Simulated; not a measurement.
# Yb2Ir4, PBE +U: a self-consistent calculation at fixed positions

Program: an electronic-structure code (development build), plane waves with its own PAW datasets. The cell matches entry 1537899 of the Crystallography Open Database, at 1.000 times its volume per atom.

## Input

Lengths are in Å, energies in eV and positions fractional. Keys for the starting density, mixing and convergence are left out.

```yaml
crystal:
  lattice:
    - [0.0, 3.73910563, 3.73910563]
    - [3.73910563, 0.0, 3.73910563]
    - [3.73910563, 3.73910563, 0.0]
  atoms:
    - { symbol: Yb, position: [0.0, 0.0, 0.0] }
    - { symbol: Yb, position: [0.25, 0.25, 0.25] }
    - { symbol: Ir, position: [0.625, 0.625, 0.625] }
    - { symbol: Ir, position: [0.125, 0.625, 0.625] }
    - { symbol: Ir, position: [0.625, 0.625, 0.125] }
    - { symbol: Ir, position: [0.625, 0.125, 0.625] }
kpoints:
  mp_grid: { grid: [4, 4, 4], shift: [0.0, 0.0, 0.0] }
magnetization:
  spin_polarized: true
scf:
  occupations: { method: fermi_dirac }
hamiltonian:
  pseudopotentials: { kind: paw }
  xc: pbe
  hubbard:
    projectors: all-electron-ortho-atomic
    sites: [{ species: Yb, l: f, u_eff: 4.91 }]
basis:
  ecutwfc: 420
```

## Result

- Free energy: -75333.4607 eV per cell, -12555.5768 eV per atom (its zero depends on the PAW datasets)
- Energy extrapolated to zero smearing: -75333.3477 eV per cell
- Valence electrons: 116
- k-points at the start of the run: 8
- Spin: collinear, with every site's spin moment under 0.01 μB

Electrons near each atom are the smooth valence density's integral over a sphere (radii in Å: Yb 1.40, Ir 1.40). The spheres may overlap, only waves up to 11 Å⁻¹ are summed, and the values aren't ionic charges.

| Atom | Electrons |
|---|---|
| Yb 1 | 22.27 |
| Yb 2 | 22.27 |
| Ir 3 | 16.18 |
| Ir 4 | 16.18 |
| Ir 5 | 16.18 |
| Ir 6 | 16.18 |

Long-wave Fourier components of the smooth valence density, as its integral over the cell times exp(-iG·r), in electrons:

| h k l | d, Å | Re | Im |
|---|---|---|---|
| 0 1 0 | 4.317 | 1.26 | -1.26 |
| 1 0 0 | 4.317 | 1.26 | -1.26 |
| 1 1 1 | 4.317 | 1.26 | 1.26 |
| 0 0 1 | 4.317 | 1.26 | -1.26 |
| 1 -1 0 | 2.644 | 30.3 | 0.00 |
| 0 1 -1 | 2.644 | 30.3 | 0.00 |
| 1 0 -1 | 2.644 | 30.3 | 0.00 |
| 1 2 1 | 2.644 | 30.3 | 0.00 |
| 2 1 1 | 2.644 | 30.3 | 0.00 |
| 1 1 2 | 2.644 | 30.3 | 0.00 |
| 0 2 1 | 2.255 | 23.3 | 23.3 |
| 1 2 0 | 2.255 | 23.3 | 23.3 |
| 1 -1 1 | 2.255 | 23.3 | -23.3 |
| 1 -1 -1 | 2.255 | 23.3 | 23.3 |

This state isn't known to be the ground state.
